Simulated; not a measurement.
# Br2Cs2F7, r2SCAN: a self-consistent calculation at fixed positions

Program: an electronic-structure code (development build), plane waves with its own PAW datasets. The cell is a crystal's, with a point defect. It was generated, and needn't be a real material.

## Input

Lengths are in Å, energies in eV and positions fractional. Keys for the starting density, mixing and convergence are left out.

```yaml
crystal:
  lattice:
    - [-0.021938, 6.458672, -0.097665]
    - [6.316423, -0.021938, -0.031401]
    - [3.175821, 3.307254, -5.808837]
  atoms:
    - { symbol: Br, position: [0.502667, 0.009081, 0.991266] }
    - { symbol: Br, position: [0.99657, 0.496703, 0.000207] }
    - { symbol: Cs, position: [0.252572, 0.252441, 0.503087] }
    - { symbol: Cs, position: [0.754975, 0.75653, 0.490984] }
    - { symbol: F, position: [0.776039, 0.266625, 0.76524] }
    - { symbol: F, position: [0.263052, 0.456038, 0.770703] }
    - { symbol: F, position: [0.466926, 0.967132, 0.771292] }
    - { symbol: F, position: [0.956125, 0.763566, 0.768828] }
    - { symbol: F, position: [0.739229, 0.536737, 0.224879] }
    - { symbol: F, position: [0.03045, 0.232019, 0.233694] }
    - { symbol: F, position: [0.537199, 0.03347, 0.229888] }
kpoints:
  mp_grid: { grid: [3, 3, 3], shift: [0.0, 0.5, 0.5] }
magnetization:
  spin_polarized: false
scf:
  occupations: { method: fermi_dirac }
  lower_state_search: "off"
hamiltonian:
  pseudopotentials: { kind: paw }
  xc: r2scan
basis:
  ecutwfc: 500
```

## Result

- Free energy: -22622.7374 eV per cell, -2056.6125 eV per atom (its zero depends on the PAW datasets)
- Energy extrapolated to zero smearing: -22622.6683 eV per cell
- Valence electrons: 81
- k-points at the start of the run: 14
- Spin: not polarised

Electrons near each atom are the smooth valence density's integral over a sphere (radii in Å: Br 1.40, Cs 1.40, F 0.96). The spheres may overlap, only waves up to 11 Å⁻¹ are summed, and the values aren't ionic charges.

| Atom | Electrons |
|---|---|
| Br 1 | 6.54 |
| Br 2 | 6.62 |
| Cs 3 | 6.72 |
| Cs 4 | 6.71 |
| F 5 | 6.73 |
| F 6 | 6.71 |
| F 7 | 6.72 |
| F 8 | 6.69 |
| F 9 | 6.73 |
| F 10 | 6.70 |
| F 11 | 6.69 |

Long-wave Fourier components of the smooth valence density, as its integral over the cell times exp(-iG·r), in electrons:

| h k l | d, Å | Re | Im |
|---|---|---|---|
| 0 0 1 | 5.742 | 3.30 | 6.63 |
| 1 0 1 | 5.703 | 6.31 | 1.66 |
| 0 1 1 | 5.558 | -5.56 | -1.50 |
| 1 0 0 | 5.556 | -0.04 | 7.39 |
| 0 1 0 | 5.511 | 1.09 | -7.24 |
| 1 -1 0 | 4.531 | -8.85 | 0.39 |
| 1 1 1 | 4.499 | -17.4 | 4.42 |
| 1 1 2 | 3.591 | -11.0 | 2.10 |
| 1 -1 1 | 3.582 | -16.3 | -5.88 |
| 1 -1 -1 | 3.533 | -15.7 | 5.13 |
| 1 1 0 | 3.493 | -23.1 | -1.13 |
| 1 0 2 | 3.338 | 1.45 | -6.05 |
| 0 1 2 | 3.288 | -2.27 | 6.22 |
| 0 1 -1 | 3.259 | 4.80 | 0.08 |

This state isn't known to be the ground state.
